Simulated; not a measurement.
# B6Cr2Th, a composed functional: a self-consistent calculation at fixed positions

Program: an electronic-structure code (development build), plane waves with its own PAW datasets. The cell is disordered. It was generated, and needn't be a real material.

## Input

Lengths are in Å, energies in eV and positions fractional. Keys for the starting density, mixing and convergence are left out.

```yaml
crystal:
  lattice:
    - [4.197696, -0.604514, -0.718875]
    - [-1.064157, 4.098171, -1.03533]
    - [-0.340519, -0.1886, 5.841368]
  atoms:
    - { symbol: B, position: [0.932082, 0.836652, 0.910059] }
    - { symbol: B, position: [0.925144, 0.216431, 0.852091] }
    - { symbol: B, position: [0.689698, 0.48899, 0.555134] }
    - { symbol: B, position: [0.588469, 0.437398, 0.86031] }
    - { symbol: Cr, position: [0.204617, 0.135299, 0.293335] }
    - { symbol: Cr, position: [0.340958, 0.656658, 0.098949] }
    - { symbol: Th, position: [0.320064, 0.789516, 0.648948] }
    - { symbol: B, position: [0.810027, 0.140483, 0.526084] }
    - { symbol: B, position: [0.804687, 0.747434, 0.344449] }
kpoints:
  mp_grid: { grid: [5, 5, 4], shift: [0.5, 0.5, 0.5] }
magnetization:
  spin_polarized: false
scf:
  occupations: { method: methfessel_paxton, width: 0.0859 }
  lower_state_search: "off"
hamiltonian:
  pseudopotentials: { kind: paw }
  xc:
    exchange: { pbe: { weight: 1.0, kappa: 0.561, mu: 0.2528 } }
    correlation: pbe
basis:
  ecutwfc: 420
```

## Result

- Free energy: -20978.3484 eV per cell, -2330.9276 eV per atom (its zero depends on the PAW datasets)
- Energy extrapolated to zero smearing: -20978.3489 eV per cell
- Valence electrons: 58
- k-points at the start of the run: 50
- Spin: not polarised

Electrons near each atom are the smooth valence density's integral over a sphere (radii in Å: B 1.15, Cr 1.40, Th 1.40). The spheres may overlap, only waves up to 11 Å⁻¹ are summed, and the values aren't ionic charges.

| Atom | Electrons |
|---|---|
| B 1 | 3.19 |
| B 2 | 3.20 |
| B 3 | 3.33 |
| B 4 | 2.98 |
| Cr 5 | 13.81 |
| Cr 6 | 13.91 |
| Th 7 | 9.13 |
| B 8 | 3.23 |
| B 9 | 3.15 |

Long-wave Fourier components of the smooth valence density, as the integral over the cell of the density times exp(-iG·r), in electrons:

| h k l | d, Å | Re | Im |
|---|---|---|---|
| 0 0 1 | 5.343 | 0.75 | -7.96 |
| 0 1 0 | 3.848 | 1.51 | 6.00 |
| 1 0 0 | 3.830 | -2.88 | -16.8 |
| 0 1 -1 | 3.830 | -2.96 | 9.45 |
| 1 0 -1 | 3.758 | 9.15 | -2.91 |
| 1 -1 0 | 3.531 | 3.37 | 4.68 |
| 1 -1 1 | 2.972 | -1.79 | -1.75 |
| 1 -1 -1 | 2.921 | -2.87 | 16.3 |
| 1 0 1 | 2.716 | -14.0 | -4.20 |
| 0 1 1 | 2.702 | -8.09 | 3.40 |
| 0 1 -2 | 2.683 | -18.7 | -0.62 |
| 0 0 2 | 2.672 | -3.87 | -3.27 |
| 1 0 -2 | 2.640 | 3.60 | -1.48 |
| 1 1 -1 | 2.504 | 11.7 | 0.22 |

This state isn't known to be the ground state. Spin polarisation was switched off, and a magnetic state may lie much lower.
